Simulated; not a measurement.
# I3Nb4Se4, PBE: a self-consistent calculation at fixed positions

Program: an electronic-structure code (development build), plane waves with its own PAW datasets. The cell is a crystal's, with a point defect. It was generated, and needn't be a real material.

## Input

Lengths are in Å, energies in eV and positions fractional. Keys for the starting density, mixing and convergence are left out.

```yaml
crystal:
  lattice:
    - [0.083693, 5.500751, 5.464507]
    - [5.496596, 0.235651, 5.31255]
    - [5.676694, 5.528892, 0.055553]
  atoms:
    - { symbol: I, position: [0.124743, 0.075868, 0.111468] }
    - { symbol: I, position: [0.624132, 0.128989, 0.127037] }
    - { symbol: I, position: [0.172606, 0.085575, 0.594037] }
    - { symbol: Nb, position: [0.421333, 0.392933, 0.37798] }
    - { symbol: Nb, position: [0.828026, 0.393091, 0.45494] }
    - { symbol: Nb, position: [0.411211, 0.357376, 0.80515] }
    - { symbol: Nb, position: [0.385769, 0.771998, 0.466649] }
    - { symbol: Se, position: [0.560625, 0.674701, 0.666139] }
    - { symbol: Se, position: [0.070092, 0.630676, 0.697675] }
    - { symbol: Se, position: [0.627822, 0.661288, 0.084696] }
    - { symbol: Se, position: [0.623035, 0.102836, 0.637554] }
kpoints:
  mp_grid: { grid: [3, 3, 3], shift: [0.0, 0.5, 0.0] }
magnetization:
  spin_polarized: false
scf:
  occupations: { method: fermi_dirac }
  lower_state_search: "off"
hamiltonian:
  pseudopotentials: { kind: paw }
  xc: pbe
basis:
  ecutwfc: 420
```

## Result

- Free energy: -62625.2893 eV per cell, -5693.2081 eV per atom (its zero depends on the PAW datasets)
- Energy extrapolated to zero smearing: -62625.1258 eV per cell
- Valence electrons: 167
- k-points at the start of the run: 14
- Spin: not polarised

Electrons near each atom are the smooth valence density's integral over a sphere (radii in Å: I 1.40, Nb 1.40, Se 1.40). The spheres may overlap, only waves up to 11 Å⁻¹ are summed, and the values aren't ionic charges.

| Atom | Electrons |
|---|---|
| I 1 | 15.05 |
| I 2 | 15.11 |
| I 3 | 15.28 |
| Nb 4 | 11.18 |
| Nb 5 | 11.10 |
| Nb 6 | 11.43 |
| Nb 7 | 11.74 |
| Se 8 | 15.41 |
| Se 9 | 15.00 |
| Se 10 | 14.90 |
| Se 11 | 15.25 |

Long-wave Fourier components of the smooth valence density, as its integral over the cell times exp(-iG·r), in electrons:

| h k l | d, Å | Re | Im |
|---|---|---|---|
| 1 1 1 | 6.416 | -24.3 | -1.22 |
| 0 0 1 | 6.324 | -24.9 | 15.5 |
| 1 0 0 | 6.289 | -35.9 | -1.83 |
| 0 1 0 | 6.054 | 1.10 | -9.15 |
| 0 1 1 | 5.539 | -2.89 | -11.4 |
| 1 0 1 | 5.389 | 11.8 | 11.7 |
| 1 1 0 | 5.357 | 8.36 | -12.9 |
| 1 1 2 | 3.960 | -11.8 | -29.1 |
| 1 0 -1 | 3.888 | -5.99 | 8.81 |
| 2 1 1 | 3.876 | -8.71 | -4.77 |
| 1 2 1 | 3.815 | 16.5 | -6.53 |
| 1 -1 0 | 3.772 | 9.53 | -4.77 |
| 0 1 -1 | 3.727 | 17.5 | 6.69 |
| 0 1 2 | 3.373 | 14.6 | -33.3 |

This state isn't known to be the ground state.
